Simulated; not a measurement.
# S8Pd2P2Na2, PBE: a self-consistent calculation at fixed positions

Program: an electronic-structure code (development build), plane waves with its own PAW datasets. The cell is strained, with displaced atoms. It was generated, and needn't be a real material.

## Input

Lengths are in Å, energies in eV and positions fractional. Keys for the starting density, mixing and convergence are left out.

```yaml
crystal:
  lattice:
    - [-0.003774, 7.386433, 0.002218]
    - [7.445612, -0.003774, 0.081874]
    - [3.6524, 3.689473, -6.075307]
  atoms:
    - { symbol: S, position: [0.294395, 0.487409, 0.710242] }
    - { symbol: S, position: [0.468711, 0.976785, 0.753233] }
    - { symbol: S, position: [0.966867, 0.751538, 0.754755] }
    - { symbol: S, position: [0.773282, 0.268324, 0.717325] }
    - { symbol: S, position: [0.211649, 0.698402, 0.250721] }
    - { symbol: S, position: [0.036902, 0.235764, 0.271972] }
    - { symbol: S, position: [0.494763, 0.019155, 0.293929] }
    - { symbol: S, position: [0.717362, 0.503038, 0.259659] }
    - { symbol: Pd, position: [0.975633, 0.493928, 0.009864] }
    - { symbol: Pd, position: [0.533935, 0.048467, 0.95769] }
    - { symbol: P, position: [0.258222, 0.782942, 0.485333] }
    - { symbol: P, position: [0.741291, 0.233027, 0.507002] }
    - { symbol: Na, position: [0.244147, 0.278665, 0.52191] }
    - { symbol: Na, position: [0.762199, 0.746149, 0.491905] }
kpoints:
  mp_grid: { grid: [3, 3, 3], shift: [0.0, 0.0, 0.0] }
magnetization:
  spin_polarized: false
scf:
  occupations: { method: fermi_dirac }
  lower_state_search: "off"
hamiltonian:
  pseudopotentials: { kind: paw }
  xc: pbe
basis:
  ecutwfc: 420
```

## Result

- Free energy: -25649.5527 eV per cell, -1832.1109 eV per atom (its zero depends on the PAW datasets)
- Energy extrapolated to zero smearing: -25649.5513 eV per cell
- Valence electrons: 112
- k-points at the start of the run: 14
- Spin: not polarised

Electrons near each atom are the smooth valence density's integral over a sphere (radii in Å: S 1.32, Pd 1.40, P 1.39, Na 1.40). The spheres may overlap, only waves up to 11 Å⁻¹ are summed, and the values aren't ionic charges.

| Atom | Electrons |
|---|---|
| S 1 | 5.29 |
| S 2 | 5.51 |
| S 3 | 5.59 |
| S 4 | 6.42 |
| S 5 | 5.15 |
| S 6 | 5.41 |
| S 7 | 5.60 |
| S 8 | 5.66 |
| Pd 9 | 17.89 |
| Pd 10 | 18.01 |
| P 11 | 5.18 |
| P 12 | 5.50 |
| Na 13 | 8.21 |
| Na 14 | 8.13 |

Long-wave Fourier components of the smooth valence density, as the integral over the cell of the density times exp(-iG·r), in electrons:

| h k l | d, Å | Re | Im |
|---|---|---|---|
| 0 1 0 | 6.423 | -3.11 | -5.75 |
| 1 0 0 | 6.325 | 0.15 | 4.70 |
| 1 0 1 | 6.321 | -0.10 | -0.14 |
| 0 1 1 | 6.298 | 1.73 | 2.51 |
| 0 0 1 | 6.116 | 3.46 | 3.69 |
| 1 -1 0 | 5.246 | -35.0 | -3.31 |
| 1 1 1 | 5.241 | -33.8 | 0.08 |
| 1 -1 1 | 4.012 | -35.1 | -6.58 |
| 1 1 0 | 4.011 | -35.2 | 5.55 |
| 1 -1 -1 | 3.952 | -34.7 | -2.44 |
| 1 1 2 | 3.948 | -33.8 | -2.36 |
| 0 2 1 | 3.722 | 37.2 | -8.00 |
| 2 0 1 | 3.693 | 35.7 | -0.32 |
| 0 1 -1 | 3.610 | -1.90 | -7.58 |

This state isn't known to be the ground state.
